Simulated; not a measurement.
# KAsS2, PBEsol: a self-consistent calculation at fixed positions

Program: an electronic-structure code (development build), plane waves with its own PAW datasets. The cell is a known structure type with other elements put in, at an estimated volume. It was generated, and needn't be a real material.

## Input

Lengths are in Å, energies in eV and positions fractional. Keys for the starting density, mixing and convergence are left out.

```yaml
crystal:
  lattice:
    - [3.786172, 0.0, 0.0]
    - [-1.893086, 3.278924, 0.0]
    - [0.0, -2.185946, 7.193259]
  atoms:
    - { symbol: K, position: [0.0, 0.0, 0.0] }
    - { symbol: As, position: [0.5, 0.0, 0.5] }
    - { symbol: S, position: [0.23113, 0.46226, 0.69339] }
    - { symbol: S, position: [0.76887, 0.53774, 0.30661] }
kpoints:
  mp_grid: { grid: [6, 6, 3], shift: [0.0, 0.5, 0.5] }
magnetization:
  spin_polarized: false
scf:
  occupations: { method: fermi_dirac }
  lower_state_search: "off"
hamiltonian:
  pseudopotentials: { kind: paw }
  xc: pbesol
basis:
  ecutwfc: 420
```

## Result

- Free energy: -8101.2029 eV per cell, -2025.3007 eV per atom (its zero depends on the PAW datasets)
- Energy extrapolated to zero smearing: -8101.2028 eV per cell
- Valence electrons: 36
- k-points at the start of the run: 33
- Spin: not polarised

Electrons near each atom are the smooth valence density's integral over a sphere (radii in Å: K 1.40, As 1.40, S 1.32). The spheres may overlap, only waves up to 11 Å⁻¹ are summed, and the values aren't ionic charges.

| Atom | Electrons |
|---|---|
| K 1 | 7.88 |
| As 2 | 13.75 |
| S 3 | 5.27 |
| S 4 | 5.27 |

Long-wave Fourier components of the smooth valence density, as the integral over the cell of the density times exp(-iG·r), in electrons:

| h k l | d, Å | Re | Im |
|---|---|---|---|
| 0 0 1 | 7.193 | -9.52 | 0.00 |
| 0 0 2 | 3.597 | 11.5 | 0.00 |
| 1 0 0 | 3.242 | -4.28 | 0.00 |
| 1 -1 0 | 3.242 | -4.28 | 0.00 |
| 0 1 -1 | 3.242 | -4.28 | 0.00 |
| 0 1 0 | 3.137 | 9.94 | 0.00 |
| 1 0 -1 | 3.137 | 9.94 | 0.00 |
| 1 -1 1 | 3.137 | 9.94 | 0.00 |
| 0 1 -2 | 2.802 | 18.3 | 0.00 |
| 1 0 1 | 2.802 | 18.3 | 0.00 |
| 1 -1 -1 | 2.802 | 18.3 | 0.00 |
| 0 1 1 | 2.611 | -2.49 | 0.00 |
| 1 0 -2 | 2.611 | -2.49 | 0.00 |
| 1 -1 2 | 2.611 | -2.49 | 0.00 |

This state isn't known to be the ground state.
